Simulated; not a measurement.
# Bi4Pt6S4, r2SCAN: a self-consistent calculation at fixed positions

Program: an electronic-structure code (development build), plane waves with its own PAW datasets. The cell is strained, with displaced atoms. It was generated, and needn't be a real material.

## Input

Lengths are in Å, energies in eV and positions fractional. Keys for the starting density, mixing and convergence are left out.

```yaml
crystal:
  lattice:
    - [-4.183345, 4.219179, 4.271348]
    - [4.215357, -4.174801, 4.258983]
    - [4.275361, 4.266817, -4.226971]
  atoms:
    - { symbol: Bi, position: [0.501874, 0.998786, 0.499075] }
    - { symbol: Bi, position: [0.014727, 0.014963, 0.008312] }
    - { symbol: Bi, position: [0.014724, 0.477629, 0.515771] }
    - { symbol: Bi, position: [0.486574, 0.476738, 0.992553] }
    - { symbol: Pt, position: [0.251888, 0.538072, 0.285068] }
    - { symbol: Pt, position: [0.737225, 0.952616, 0.203144] }
    - { symbol: Pt, position: [0.283178, 0.248059, 0.541953] }
    - { symbol: Pt, position: [0.193727, 0.739575, 0.946189] }
    - { symbol: Pt, position: [0.533465, 0.291537, 0.245367] }
    - { symbol: Pt, position: [0.965182, 0.205255, 0.743538] }
    - { symbol: S, position: [0.928232, 0.499366, 0.979453] }
    - { symbol: S, position: [0.014165, 0.950793, 0.484821] }
    - { symbol: S, position: [0.544584, 0.543527, 0.552421] }
    - { symbol: S, position: [0.521118, 0.017361, 0.968586] }
kpoints:
  mp_grid: { grid: [3, 3, 3], shift: [0.0, 0.0, 0.0] }
magnetization:
  spin_polarized: false
scf:
  occupations: { method: fermi_dirac, width: 0.0123 }
  lower_state_search: "off"
hamiltonian:
  pseudopotentials: { kind: paw }
  xc: r2scan
basis:
  ecutwfc: 500
```

## Result

- Free energy: -128492.6624 eV per cell, -9178.0473 eV per atom (its zero depends on the PAW datasets)
- Energy extrapolated to zero smearing: -128492.6604 eV per cell
- Valence electrons: 192
- k-points at the start of the run: 14
- Spin: not polarised

Electrons near each atom are the smooth valence density's integral over a sphere (radii in Å: Bi 1.40, Pt 1.40, S 1.32). The spheres may overlap, only waves up to 11 Å⁻¹ are summed, and the values aren't ionic charges.

| Atom | Electrons |
|---|---|
| Bi 1 | 12.73 |
| Bi 2 | 12.76 |
| Bi 3 | 12.79 |
| Bi 4 | 12.78 |
| Pt 5 | 17.01 |
| Pt 6 | 17.16 |
| Pt 7 | 17.27 |
| Pt 8 | 17.10 |
| Pt 9 | 17.17 |
| Pt 10 | 17.07 |
| S 11 | 5.41 |
| S 12 | 5.59 |
| S 13 | 5.51 |
| S 14 | 5.60 |

Long-wave Fourier components of the smooth valence density, as its integral over the cell times exp(-iG·r), in electrons:

| h k l | d, Å | Re | Im |
|---|---|---|---|
| 0 0 1 | 6.067 | 0.77 | -17.3 |
| 1 0 0 | 6.046 | 0.41 | -23.0 |
| 0 1 0 | 6.039 | -0.67 | -24.3 |
| 1 0 -1 | 5.995 | -1.48 | -21.2 |
| 0 1 -1 | 5.984 | -0.96 | 21.5 |
| 1 -1 0 | 5.937 | 2.30 | 21.1 |
| 1 1 -1 | 4.265 | 1.98 | 4.54 |
| 1 -1 -1 | 4.245 | 2.45 | -2.22 |
| 1 -1 1 | 4.242 | 3.32 | -5.89 |
| 1 1 0 | 3.510 | 8.74 | 29.4 |
| 1 0 1 | 3.509 | 11.1 | 31.8 |
| 0 1 1 | 3.508 | 10.1 | 24.8 |
| 1 0 -2 | 3.479 | -11.1 | -26.3 |
| 0 1 -2 | 3.476 | 15.6 | 24.2 |

This state isn't known to be the ground state.
